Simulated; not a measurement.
# NdAu, PBE +U with spin-orbit coupling: a self-consistent calculation at fixed positions

Program: an electronic-structure code (development build), plane waves with its own PAW datasets. The cell matches entry 1510256 of the Crystallography Open Database, at 1.003 times its volume per atom.

## Input

Lengths are in Å, energies in eV and positions fractional. Keys for the starting density, mixing and convergence are left out.

```yaml
crystal:
  lattice:
    - [3.662708, 0.0, 0.0]
    - [0.0, 3.662708, 0.0]
    - [0.0, 0.0, 3.662708]
  atoms:
    - { symbol: Nd, position: [0.5, 0.5, 0.5], spin: 3, spin_axis: [-0.66349, 0.41833, 0.62031] }
    - { symbol: Au, position: [0.0, 0.0, 0.0] }
kpoints:
  mp_grid: { grid: [5, 5, 5], shift: [0.0, 0.0, 0.0] }
magnetization:
  noncollinear: true
  spin_orbit: true
scf:
  occupations: { method: fermi_dirac }
hamiltonian:
  pseudopotentials: { kind: paw_fr }
  xc: pbe
  hubbard:
    projectors: all-electron-ortho-atomic
    sites: [{ species: Nd, l: f, u: 7.79, j: 0.49 }]
basis:
  ecutwfc: 420
```

## Result

- Free energy: -20526.5201 eV per cell, -10263.2601 eV per atom (its zero depends on the PAW datasets)
- Energy extrapolated to zero smearing: -20526.4918 eV per cell
- Valence electrons: 33
- k-points at the start of the run: 63
- Spin: spinor wavefunctions
- Total spin moment of the cell: about (-0.4, 1.5, 0.0) μB

Electrons near each atom are the smooth valence density's integral over a sphere (radii in Å: Nd 1.40, Au 1.40). The spheres may overlap, only waves up to 11 Å⁻¹ are summed, and the values aren't ionic charges. The spin moments are the program's own, under a smooth weight round each atom that overlaps its neighbours', so an atom can show some of a neighbour's spin and they needn't add up to the total.

| Atom | Electrons | Spin moment (x, y, z), μB |
|---|---|---|
| Nd 1 | 11.44 | -0.34, 1.33, -0.04 |
| Au 2 | 17.89 | 0.00, 0.01, 0.00 |

Eigenvalues of the Hubbard occupation matrices (spin and orbital together):

- Nd 1 4f: 0.00 0.00 0.00 0.00 0.00 0.01 0.01 0.01 0.01 0.01 0.01 0.99 0.99 1.00

Long-wave Fourier components of the smooth valence density, as its integral over the cell times exp(-iG·r), in electrons:

| h k l | d, Å | Re | Im |
|---|---|---|---|
| 0 0 1 | 3.663 | 5.60 | 0.00 |
| 0 1 0 | 3.663 | 5.61 | 0.00 |
| 1 0 0 | 3.663 | 5.61 | 0.00 |
| 0 1 1 | 2.590 | 15.3 | 0.00 |
| 0 1 -1 | 2.590 | 15.3 | 0.00 |
| 1 0 1 | 2.590 | 15.3 | 0.00 |
| 1 0 -1 | 2.590 | 15.3 | 0.00 |
| 1 1 0 | 2.590 | 15.3 | 0.00 |
| 1 -1 0 | 2.590 | 15.3 | 0.00 |
| 1 1 1 | 2.115 | 3.96 | 0.00 |
| 1 1 -1 | 2.115 | 3.96 | 0.00 |
| 1 -1 1 | 2.115 | 3.96 | 0.00 |
| 1 -1 -1 | 2.115 | 3.96 | 0.00 |
| 0 0 2 | 1.831 | 8.35 | 0.00 |

This state isn't known to be the ground state. An open f shell has many self-consistent states, and a run often ends in a higher one.
